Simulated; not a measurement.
# Pb2SrAs2Pd4Ga4, a composed functional: a self-consistent calculation at fixed positions

Program: an electronic-structure code (development build), plane waves with its own PAW datasets. The cell is a stack of two films. It was generated, and needn't be a real material.

## Input

Lengths are in Å, energies in eV and positions fractional. Keys for the starting density, mixing and convergence are left out.

```yaml
crystal:
  lattice:
    - [4.878659, 0.081241, 0.064252]
    - [0.081241, 4.980645, -0.03445]
    - [0.159285, -0.085405, 11.549828]
  atoms:
    - { symbol: Pb, position: [0.701997, 0.483221, 0.402156] }
    - { symbol: Pb, position: [0.686629, 0.482849, 0.181108] }
    - { symbol: Sr, position: [0.185505, 0.964352, 0.284193] }
    - { symbol: As, position: [0.19204, 0.486634, 0.065336] }
    - { symbol: As, position: [0.713924, 0.943916, 0.054683] }
    - { symbol: Pd, position: [0.109623, 0.027583, 0.802419] }
    - { symbol: Pd, position: [0.57155, 0.756481, 0.89112] }
    - { symbol: Pd, position: [0.314053, 0.55784, 0.664452] }
    - { symbol: Pd, position: [0.774974, 0.248885, 0.568165] }
    - { symbol: Ga, position: [0.782133, 0.746789, 0.674809] }
    - { symbol: Ga, position: [0.307384, 0.072766, 0.574159] }
    - { symbol: Ga, position: [0.633549, 0.253287, 0.79302] }
    - { symbol: Ga, position: [0.094323, 0.569767, 0.869442] }
kpoints:
  mp_grid: { grid: [4, 4, 2], shift: [0.5, 0.0, 0.5] }
magnetization:
  spin_polarized: false
scf:
  occupations: { method: fermi_dirac }
  lower_state_search: "off"
hamiltonian:
  pseudopotentials: { kind: paw }
  xc: { exchange: r2scan, correlation: pbe }
basis:
  ecutwfc: 500
```

## Result

- Free energy: -80221.7454 eV per cell, -6170.9035 eV per atom (its zero depends on the PAW datasets)
- Energy extrapolated to zero smearing: -80221.6635 eV per cell
- Valence electrons: 192
- k-points at the start of the run: 16
- Spin: not polarised

Electrons near each atom are the smooth valence density's integral over a sphere (radii in Å: Pb 1.40, Sr 1.40, As 1.40, Pd 1.40, Ga 1.40). The spheres may overlap, only waves up to 11 Å⁻¹ are summed, and the values aren't ionic charges.

| Atom | Electrons |
|---|---|
| Pb 1 | 12.35 |
| Pb 2 | 12.22 |
| Sr 3 | 7.97 |
| As 4 | 14.06 |
| As 5 | 14.12 |
| Pd 6 | 17.37 |
| Pd 7 | 17.54 |
| Pd 8 | 17.38 |
| Pd 9 | 17.60 |
| Ga 10 | 12.03 |
| Ga 11 | 11.97 |
| Ga 12 | 12.00 |
| Ga 13 | 12.28 |

Long-wave Fourier components of the smooth valence density, as its integral over the cell times exp(-iG·r), in electrons:

| h k l | d, Å | Re | Im |
|---|---|---|---|
| 0 0 1 | 11.546 | 9.06 | 48.5 |
| 0 0 2 | 5.773 | -8.22 | -14.7 |
| 0 1 0 | 4.978 | -14.4 | 5.15 |
| 1 0 0 | 4.875 | -8.28 | 14.7 |
| 0 1 -1 | 4.596 | 4.11 | 15.0 |
| 0 1 1 | 4.547 | -5.62 | 33.2 |
| 1 0 1 | 4.536 | 12.7 | -4.01 |
| 1 0 -1 | 4.448 | -7.35 | -4.42 |
| 0 0 3 | 3.849 | -8.20 | 3.49 |
| 0 1 -2 | 3.798 | 11.3 | -11.0 |
| 1 0 2 | 3.776 | -4.38 | 12.1 |
| 0 1 2 | 3.742 | -10.4 | 0.25 |
| 1 0 -2 | 3.676 | -5.02 | 5.21 |
| 1 1 0 | 3.542 | 10.0 | -4.88 |

This state isn't known to be the ground state.
